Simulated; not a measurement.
# P2K6, PBE: a self-consistent calculation at fixed positions

Program: an electronic-structure code (development build), plane waves with its own PAW datasets. The cell is disordered. It was generated, and needn't be a real material.

## Input

Lengths are in Å, energies in eV and positions fractional. Keys for the starting density, mixing and convergence are left out.

```yaml
crystal:
  lattice:
    - [5.775342, -1.00392, -1.000157]
    - [0.466937, 7.965901, 0.04035]
    - [-1.433794, -0.617847, 6.891182]
  atoms:
    - { symbol: P, position: [0.888523, 0.772727, 0.476656] }
    - { symbol: P, position: [0.009028, 0.134974, 0.275124] }
    - { symbol: K, position: [0.333083, 0.704646, 0.320758] }
    - { symbol: K, position: [0.872831, 0.855281, 0.906459] }
    - { symbol: K, position: [0.83269, 0.388857, 0.975414] }
    - { symbol: K, position: [0.674402, 0.34434, 0.424388] }
    - { symbol: K, position: [0.325793, 0.053039, 0.691963] }
    - { symbol: K, position: [0.28773, 0.588879, 0.794802] }
kpoints:
  mp_grid: { grid: [3, 3, 3], shift: [0.0, 0.5, 0.5] }
magnetization:
  spin_polarized: false
scf:
  occupations: { method: fermi_dirac }
  lower_state_search: "off"
hamiltonian:
  pseudopotentials: { kind: paw }
  xc: pbe
basis:
  ecutwfc: 420
```

## Result

- Free energy: -10736.7944 eV per cell, -1342.0993 eV per atom (its zero depends on the PAW datasets)
- Energy extrapolated to zero smearing: -10736.7423 eV per cell
- Valence electrons: 64
- k-points at the start of the run: 14
- Spin: not polarised

Electrons near each atom are the smooth valence density's integral over a sphere (radii in Å: P 1.39, K 1.40). The spheres may overlap, only waves up to 11 Å⁻¹ are summed, and the values aren't ionic charges.

| Atom | Electrons |
|---|---|
| P 1 | 4.16 |
| P 2 | 4.11 |
| K 3 | 7.86 |
| K 4 | 7.88 |
| K 5 | 7.86 |
| K 6 | 7.85 |
| K 7 | 7.87 |
| K 8 | 7.86 |

Long-wave Fourier components of the smooth valence density, as its integral over the cell times exp(-iG·r), in electrons:

| h k l | d, Å | Re | Im |
|---|---|---|---|
| 0 1 0 | 7.848 | -3.43 | 4.88 |
| 0 0 1 | 6.561 | -1.91 | 4.39 |
| 1 0 0 | 5.511 | 3.88 | 0.57 |
| 0 1 -1 | 5.430 | 0.57 | -2.17 |
| 1 0 -1 | 5.256 | 2.92 | 6.08 |
| 1 -1 0 | 4.881 | -5.36 | -4.40 |
| 0 1 1 | 4.713 | -4.71 | 3.94 |
| 1 -1 -1 | 4.437 | -3.48 | 3.39 |
| 1 1 -1 | 4.300 | 2.99 | 11.5 |
| 1 1 0 | 4.212 | 12.8 | -1.95 |
| 0 2 0 | 3.924 | -3.62 | 2.85 |
| 1 0 1 | 3.624 | 13.2 | 4.83 |
| 0 2 -1 | 3.602 | 3.99 | -5.86 |
| 1 -1 1 | 3.544 | 5.10 | 7.97 |

This state isn't known to be the ground state.
